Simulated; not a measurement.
# Be8Si2, revPBE: a self-consistent calculation at fixed positions

Program: an electronic-structure code (development build), plane waves with its own PAW datasets. The cell is a known structure type with other elements put in, at an estimated volume. It was generated, and needn't be a real material.

## Input

Lengths are in Å, energies in eV and positions fractional. Keys for the starting density, mixing and convergence are left out.

```yaml
crystal:
  lattice:
    - [3.601811, 0.0, 0.0]
    - [0.0, 3.601811, 0.0]
    - [0.0, 0.0, 7.537183]
  atoms:
    - { symbol: Be, position: [0.0, 0.0, 0.0] }
    - { symbol: Be, position: [0.5, 0.5, 0.0] }
    - { symbol: Be, position: [0.0, 0.5, 0.481] }
    - { symbol: Be, position: [0.5, 0.0, 0.519] }
    - { symbol: Si, position: [0.0, 0.5, 0.169] }
    - { symbol: Si, position: [0.5, 0.0, 0.831] }
    - { symbol: Be, position: [0.0, 0.0, 0.304] }
    - { symbol: Be, position: [0.5, 0.5, 0.304] }
    - { symbol: Be, position: [0.5, 0.5, 0.696] }
    - { symbol: Be, position: [0.0, 0.0, 0.696] }
kpoints:
  mp_grid: { grid: [5, 5, 3], shift: [0.0, 0.0, 0.5] }
magnetization:
  spin_polarized: false
scf:
  occupations: { method: fermi_dirac, width: 0.1227 }
  lower_state_search: "off"
hamiltonian:
  pseudopotentials: { kind: paw }
  xc: revpbe
basis:
  ecutwfc: 420
```

## Result

- Free energy: -2019.1089 eV per cell, -201.9109 eV per atom (its zero depends on the PAW datasets)
- Energy extrapolated to zero smearing: -2019.0306 eV per cell
- Valence electrons: 24
- k-points at the start of the run: 12
- Spin: not polarised

Electrons near each atom are the smooth valence density's integral over a sphere (radii in Å: Be 1.31, Si 1.40). The spheres may overlap, only waves up to 11 Å⁻¹ are summed, and the values aren't ionic charges.

| Atom | Electrons |
|---|---|
| Be 1 | 2.41 |
| Be 2 | 2.41 |
| Be 3 | 2.09 |
| Be 4 | 2.09 |
| Si 5 | 4.25 |
| Si 6 | 4.25 |
| Be 7 | 2.40 |
| Be 8 | 2.40 |
| Be 9 | 2.40 |
| Be 10 | 2.40 |

Long-wave Fourier components of the smooth valence density, as its integral over the cell times exp(-iG·r), in electrons:

| h k l | d, Å | Re | Im |
|---|---|---|---|
| 0 0 1 | 7.537 | 1.06 | 0.00 |
| 0 0 2 | 3.769 | -1.24 | 0.00 |
| 0 1 1 | 3.250 | 0.00 | 2.59 |
| 0 1 -1 | 3.250 | 0.00 | -2.59 |
| 1 0 1 | 3.250 | 0.00 | -2.59 |
| 1 0 -1 | 3.250 | 0.00 | 2.59 |
| 0 1 2 | 2.604 | 0.00 | 0.97 |
| 0 1 -2 | 2.604 | 0.00 | -0.97 |
| 1 0 2 | 2.604 | 0.00 | -0.97 |
| 1 0 -2 | 2.604 | 0.00 | 0.97 |
| 1 1 0 | 2.547 | 0.27 | 0.00 |
| 1 -1 0 | 2.547 | 0.27 | 0.00 |
| 0 0 3 | 2.512 | -0.11 | 0.00 |
| 1 1 1 | 2.413 | 0.30 | 0.00 |

This state isn't known to be the ground state.
